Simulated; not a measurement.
# V2Rb2Br6, r2SCAN: a self-consistent calculation at fixed positions

Program: an electronic-structure code (development build), plane waves with its own PAW datasets. The cell is strained, with displaced atoms. It was generated, and needn't be a real material.

## Input

Lengths are in Å, energies in eV and positions fractional. Keys for the starting density, mixing and convergence are left out.

```yaml
crystal:
  lattice:
    - [7.201548, 0.087675, -0.108023]
    - [-3.524845, 6.519892, 0.139438]
    - [-0.091574, 0.083622, 6.307672]
  atoms:
    - { symbol: V, position: [0.001808, 0.003042, 0.988248] }
    - { symbol: V, position: [0.983533, 0.991358, 0.50798] }
    - { symbol: Rb, position: [0.340405, 0.669326, 0.775375] }
    - { symbol: Rb, position: [0.674667, 0.340226, 0.256908] }
    - { symbol: Br, position: [0.17208, 0.344275, 0.236028] }
    - { symbol: Br, position: [0.83024, 0.160284, 0.743642] }
    - { symbol: Br, position: [0.668188, 0.844265, 0.255602] }
    - { symbol: Br, position: [0.830279, 0.656307, 0.747405] }
    - { symbol: Br, position: [0.186572, 0.84803, 0.255307] }
    - { symbol: Br, position: [0.343038, 0.163903, 0.760167] }
kpoints:
  mp_grid: { grid: [3, 3, 3], shift: [0.0, 0.5, 0.0] }
magnetization:
  spin_polarized: false
scf:
  occupations: { method: fermi_dirac }
  lower_state_search: "off"
hamiltonian:
  pseudopotentials: { kind: paw }
  xc: r2scan
basis:
  ecutwfc: 500
```

## Result

- Free energy: -29158.9652 eV per cell, -2915.8965 eV per atom (its zero depends on the PAW datasets)
- Energy extrapolated to zero smearing: -29158.7066 eV per cell
- Valence electrons: 86
- k-points at the start of the run: 14
- Spin: not polarised

Electrons near each atom are the smooth valence density's integral over a sphere (radii in Å: V 1.40, Rb 1.40, Br 1.40). The spheres may overlap, only waves up to 11 Å⁻¹ are summed, and the values aren't ionic charges.

| Atom | Electrons |
|---|---|
| V 1 | 11.84 |
| V 2 | 11.85 |
| Rb 3 | 7.44 |
| Rb 4 | 7.44 |
| Br 5 | 6.11 |
| Br 6 | 6.19 |
| Br 7 | 6.15 |
| Br 8 | 6.13 |
| Br 9 | 6.13 |
| Br 10 | 6.13 |

Long-wave Fourier components of the smooth valence density, as its integral over the cell times exp(-iG·r), in electrons:

| h k l | d, Å | Re | Im |
|---|---|---|---|
| 0 1 0 | 6.561 | 21.9 | 0.30 |
| 1 0 0 | 6.376 | 20.3 | 1.25 |
| 0 0 1 | 6.304 | 0.97 | 1.34 |
| 1 -1 0 | 6.247 | 20.4 | 0.83 |
| 0 1 1 | 4.608 | -2.98 | 0.77 |
| 1 -1 -1 | 4.526 | 1.76 | -1.02 |
| 1 0 -1 | 4.513 | -1.97 | -4.18 |
| 0 1 -1 | 4.486 | 1.66 | -1.74 |
| 1 0 1 | 4.453 | 1.11 | -2.03 |
| 1 -1 1 | 4.354 | -1.65 | 2.23 |
| 1 1 0 | 3.779 | 21.2 | 0.37 |
| 1 -2 0 | 3.698 | 21.2 | 0.50 |
| 2 -1 0 | 3.599 | 20.9 | 1.63 |
| 0 2 0 | 3.280 | 5.31 | 1.17 |

This state isn't known to be the ground state.
